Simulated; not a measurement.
# Cd2Y, r2SCAN: a self-consistent calculation at fixed positions

Program: an electronic-structure code (development build), plane waves with its own PAW datasets. The cell is a known structure type with other elements put in, then strained and with its atoms displaced. It was generated, and needn't be a real material.

## Input

Lengths are in Å, energies in eV and positions fractional. Keys for the starting density, mixing and convergence are left out.

```yaml
crystal:
  lattice:
    - [4.953377, -0.073995, -0.20031]
    - [-2.54077, 4.280248, 0.190539]
    - [-0.136836, 0.071295, 3.266703]
  atoms:
    - { symbol: Cd, position: [0.351273, 0.682795, 0.445512] }
    - { symbol: Cd, position: [0.698645, 0.295539, 0.531207] }
    - { symbol: "Y", position: [0.965073, 0.018068, 0.956165] }
kpoints:
  mp_grid: { grid: [4, 4, 6], shift: [0.5, 0.5, 0.0] }
magnetization:
  spin_polarized: false
scf:
  occupations: { method: methfessel_paxton, width: 0.017 }
  lower_state_search: "off"
hamiltonian:
  pseudopotentials: { kind: paw }
  xc: r2scan
basis:
  ecutwfc: 500
```

## Result

- Free energy: -20396.1417 eV per cell, -6798.7139 eV per atom (its zero depends on the PAW datasets)
- Energy extrapolated to zero smearing: -20396.1417 eV per cell
- Valence electrons: 51
- k-points at the start of the run: 48
- Spin: not polarised

Electrons near each atom are the smooth valence density's integral over a sphere (radii in Å: Cd 1.40, Y 1.40). The spheres may overlap, only waves up to 11 Å⁻¹ are summed, and the values aren't ionic charges.

| Atom | Electrons |
|---|---|
| Cd 1 | 18.93 |
| Cd 2 | 18.97 |
| Y 3 | 8.95 |

Long-wave Fourier components of the smooth valence density, as the integral over the cell of the density times exp(-iG·r), in electrons:

| h k l | d, Å | Re | Im |
|---|---|---|---|
| 1 -1 0 | 4.319 | -14.4 | 7.35 |
| 0 1 0 | 4.239 | -4.02 | -1.59 |
| 1 0 0 | 4.218 | -7.69 | 3.92 |
| 0 0 1 | 3.256 | -21.9 | -0.45 |
| 1 -1 -1 | 2.724 | 15.4 | -3.08 |
| 1 0 -1 | 2.641 | 20.6 | -4.05 |
| 0 1 1 | 2.635 | 18.4 | 2.72 |
| 0 1 -1 | 2.532 | 5.84 | -1.59 |
| 1 0 1 | 2.519 | 8.52 | 1.54 |
| 1 -1 1 | 2.492 | 22.8 | -0.71 |
| 1 -2 0 | 2.482 | 24.2 | -4.42 |
| 2 -1 0 | 2.470 | 24.1 | -6.16 |
| 1 1 0 | 2.425 | 26.3 | -1.57 |
| 2 -2 0 | 2.160 | 0.92 | 2.87 |

This state isn't known to be the ground state.
